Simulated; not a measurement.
# Mg2Sb2Eu, PBE: a self-consistent calculation at fixed positions

Program: an electronic-structure code (development build), plane waves with its own PAW datasets. The cell is strained, with displaced atoms. It was generated, and needn't be a real material.

## Input

Lengths are in Å, energies in eV and positions fractional. Keys for the starting density, mixing and convergence are left out.

```yaml
crystal:
  lattice:
    - [4.583086, 0.017651, 0.010579]
    - [-2.276257, 3.969906, 0.013865]
    - [0.017405, 0.036387, 7.453204]
  atoms:
    - { symbol: Mg, position: [0.294324, 0.635438, 0.691425] }
    - { symbol: Mg, position: [0.636386, 0.331969, 0.335518] }
    - { symbol: Sb, position: [0.725226, 0.324151, 0.753583] }
    - { symbol: Sb, position: [0.32758, 0.617838, 0.233061] }
    - { symbol: Eu, position: [0.934475, 0.046335, 0.02487] }
kpoints:
  mp_grid: { grid: [5, 5, 3], shift: [0.0, 0.0, 0.5] }
magnetization:
  spin_polarized: false
scf:
  occupations: { method: fermi_dirac }
  lower_state_search: "off"
hamiltonian:
  pseudopotentials: { kind: paw }
  xc: pbe
basis:
  ecutwfc: 420
```

## Result

- Free energy: -25577.5457 eV per cell, -5115.5091 eV per atom (its zero depends on the PAW datasets)
- Energy extrapolated to zero smearing: -25577.1062 eV per cell
- Valence electrons: 67
- k-points at the start of the run: 38
- Spin: not polarised

Electrons near each atom are the smooth valence density's integral over a sphere (radii in Å: Mg 1.40, Sb 1.40, Eu 1.40). The spheres may overlap, only waves up to 11 Å⁻¹ are summed, and the values aren't ionic charges.

| Atom | Electrons |
|---|---|
| Mg 1 | 9.12 |
| Mg 2 | 9.02 |
| Sb 3 | 13.42 |
| Sb 4 | 13.41 |
| Eu 5 | 14.92 |

Long-wave Fourier components of the smooth valence density, as its integral over the cell times exp(-iG·r), in electrons:

| h k l | d, Å | Re | Im |
|---|---|---|---|
| 0 0 1 | 7.453 | 8.71 | -1.60 |
| 1 0 0 | 3.985 | -3.23 | 4.35 |
| 0 1 0 | 3.978 | -10.7 | -6.81 |
| 1 -1 0 | 3.958 | -9.47 | 11.1 |
| 0 0 2 | 3.726 | -19.3 | -3.67 |
| 1 0 1 | 3.527 | 6.08 | 7.24 |
| 0 1 1 | 3.524 | 17.5 | -1.50 |
| 1 0 -1 | 3.501 | 19.0 | -0.65 |
| 1 -1 -1 | 3.497 | 5.83 | 17.9 |
| 0 1 -1 | 3.496 | 8.74 | -1.08 |
| 1 -1 1 | 3.495 | 15.1 | 0.61 |
| 1 0 2 | 2.734 | 6.55 | 0.34 |
| 0 1 2 | 2.733 | 31.9 | -2.86 |
| 1 -1 -2 | 2.714 | 5.82 | 2.74 |

This state isn't known to be the ground state.
